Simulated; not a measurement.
# Tl4F8O2Se2, PBEsol: a self-consistent calculation at fixed positions

Program: an electronic-structure code (development build), plane waves with its own PAW datasets. The cell is a known structure type with other elements put in, at an estimated volume, with no exact symmetry. It was generated, and needn't be a real material.

## Input

Lengths are in Å, energies in eV and positions fractional. Keys for the starting density, mixing and convergence are left out.

```yaml
crystal:
  lattice:
    - [6.26729373, 0.26384875, 0.07785992]
    - [2.84515856, -6.65579032, -0.17458758]
    - [-0.08339463, -0.20916225, -6.53326574]
  atoms:
    - { symbol: Tl, position: [0.568159, 0.862076, 0.748205] }
    - { symbol: Tl, position: [0.434986, 0.135421, 0.233494] }
    - { symbol: F, position: [0.120614, 0.233165, 0.940494] }
    - { symbol: F, position: [0.894635, 0.766304, 0.460925] }
    - { symbol: F, position: [0.320496, 0.782585, 0.04642] }
    - { symbol: F, position: [0.666342, 0.229302, 0.555092] }
    - { symbol: F, position: [0.865234, 0.80402, 0.050625] }
    - { symbol: F, position: [0.125343, 0.205863, 0.557154] }
    - { symbol: F, position: [0.661973, 0.220316, 0.9559] }
    - { symbol: F, position: [0.336088, 0.777358, 0.445859] }
    - { symbol: Tl, position: [0.243107, 0.518405, 0.73757] }
    - { symbol: Tl, position: [0.756598, 0.486227, 0.252389] }
    - { symbol: O, position: [0.789702, 0.437237, 0.751686] }
    - { symbol: O, position: [0.230106, 0.533171, 0.245701] }
    - { symbol: Se, position: [0.896014, 0.207389, 0.740245] }
    - { symbol: Se, position: [0.105097, 0.798688, 0.254574] }
kpoints:
  mp_grid: { grid: [3, 3, 3], shift: [0.5, 0.0, 0.5] }
magnetization:
  spin_polarized: false
scf:
  occupations: { method: fermi_dirac, width: 0.0664 }
  lower_state_search: "off"
hamiltonian:
  pseudopotentials: { kind: paw }
  xc: pbesol
basis:
  ecutwfc: 420
```

## Result

- Free energy: -63552.5278 eV per cell, -3972.0330 eV per atom (its zero depends on the PAW datasets)
- Energy extrapolated to zero smearing: -63552.5278 eV per cell
- Valence electrons: 152
- k-points at the start of the run: 14
- Spin: not polarised

Electrons near each atom are the smooth valence density's integral over a sphere (radii in Å: Tl 1.40, F 0.96, O 0.95, Se 1.40). The spheres may overlap, only waves up to 11 Å⁻¹ are summed, and the values aren't ionic charges.

| Atom | Electrons |
|---|---|
| Tl 1 | 11.11 |
| Tl 2 | 11.12 |
| F 3 | 6.69 |
| F 4 | 6.66 |
| F 5 | 6.68 |
| F 6 | 6.73 |
| F 7 | 6.67 |
| F 8 | 6.69 |
| F 9 | 6.67 |
| F 10 | 6.71 |
| Tl 11 | 11.10 |
| Tl 12 | 11.10 |
| O 13 | 5.87 |
| O 14 | 5.57 |
| Se 15 | 16.79 |
| Se 16 | 15.82 |

Long-wave Fourier components of the smooth valence density, as its integral over the cell times exp(-iG·r), in electrons:

| h k l | d, Å | Re | Im |
|---|---|---|---|
| 0 1 0 | 6.760 | -0.40 | -0.98 |
| 0 0 1 | 6.522 | -0.90 | 1.03 |
| 1 0 0 | 5.862 | 11.6 | -0.53 |
| 1 1 0 | 5.501 | 12.1 | 0.15 |
| 0 1 1 | 4.846 | 29.3 | -1.48 |
| 0 1 -1 | 4.555 | -25.2 | -0.87 |
| 1 0 -1 | 4.465 | 13.9 | -0.97 |
| 1 0 1 | 4.262 | -18.1 | 1.74 |
| 1 1 1 | 4.219 | 14.6 | 0.93 |
| 1 1 -1 | 4.191 | -18.3 | 2.00 |
| 1 -1 0 | 3.809 | -23.7 | 0.01 |
| 1 2 0 | 3.519 | -22.5 | 0.58 |
| 1 -1 -1 | 3.387 | 44.7 | 1.49 |
| 0 2 0 | 3.380 | -40.1 | 2.86 |

This state isn't known to be the ground state.
